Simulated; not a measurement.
# Mo2Se4, PBE: a self-consistent calculation at fixed positions

Program: an electronic-structure code (development build), plane waves with its own PAW datasets. The cell is a known structure type with other elements put in, at an estimated volume. It was generated, and needn't be a real material.

## Input

Lengths are in Å, energies in eV and positions fractional. Keys for the starting density, mixing and convergence are left out.

```yaml
crystal:
  lattice:
    - [1.67148412, 2.89509631, 0.0]
    - [-1.67148412, 2.89509631, 0.0]
    - [0.0, 0.0, 13.05349816]
  atoms:
    - { symbol: Mo, position: [0.3333, 0.3334, 0.25], spin: 2, spin_axis: [-0.83681, 0.26613, 0.47846] }
    - { symbol: Mo, position: [0.6666, 0.6667, 0.75], spin: 2, spin_axis: [-0.56799, -0.74314, -0.35374] }
    - { symbol: Se, position: [0.3333, 0.3334, 0.621] }
    - { symbol: Se, position: [0.6666, 0.6667, 0.121] }
    - { symbol: Se, position: [0.3333, 0.3334, 0.879] }
    - { symbol: Se, position: [0.6667, 0.6667, 0.379] }
kpoints:
  mp_grid: { grid: [6, 6, 2], shift: [0.0, 0.0, 0.5] }
magnetization:
  noncollinear: true
  spin_orbit: false
scf:
  occupations: { method: cold, width: 0.023 }
hamiltonian:
  pseudopotentials: { kind: paw }
  xc: pbe
basis:
  ecutwfc: 420
```

## Result

- Free energy: -31792.3716 eV per cell, -5298.7286 eV per atom (its zero depends on the PAW datasets)
- Energy extrapolated to zero smearing: -31792.3716 eV per cell
- Valence electrons: 92
- k-points at the start of the run: 36
- Spin: spinor wavefunctions, with every site's spin moment under 0.01 μB

Electrons near each atom are the smooth valence density's integral over a sphere (radii in Å: Mo 1.40, Se 1.40). The spheres may overlap, only waves up to 11 Å⁻¹ are summed, and the values aren't ionic charges.

| Atom | Electrons |
|---|---|
| Mo 1 | 12.75 |
| Mo 2 | 12.75 |
| Se 3 | 15.12 |
| Se 4 | 15.12 |
| Se 5 | 15.12 |
| Se 6 | 15.12 |

Long-wave Fourier components of the smooth valence density, as its integral over the cell times exp(-iG·r), in electrons:

| h k l | d, Å | Re | Im |
|---|---|---|---|
| 0 0 2 | 6.527 | -21.3 | 0.00 |
| 0 0 4 | 3.263 | -28.8 | 0.00 |
| 1 1 0 | 2.895 | -28.7 | 0.00 |
| 0 1 0 | 2.895 | -28.7 | 0.01 |
| 1 0 0 | 2.895 | -28.7 | -0.01 |
| 1 1 1 | 2.826 | -12.5 | 0.00 |
| 1 1 -1 | 2.826 | 12.5 | -0.01 |
| 0 1 1 | 2.826 | 12.5 | 0.00 |
| 0 1 -1 | 2.826 | -12.5 | 0.00 |
| 1 0 1 | 2.826 | 12.5 | 0.00 |
| 1 0 -1 | 2.826 | -12.5 | 0.00 |
| 1 1 2 | 2.646 | 5.59 | -0.01 |
| 1 1 -2 | 2.646 | 5.60 | 0.01 |
| 0 1 2 | 2.646 | 5.60 | 0.00 |

This state isn't known to be the ground state.
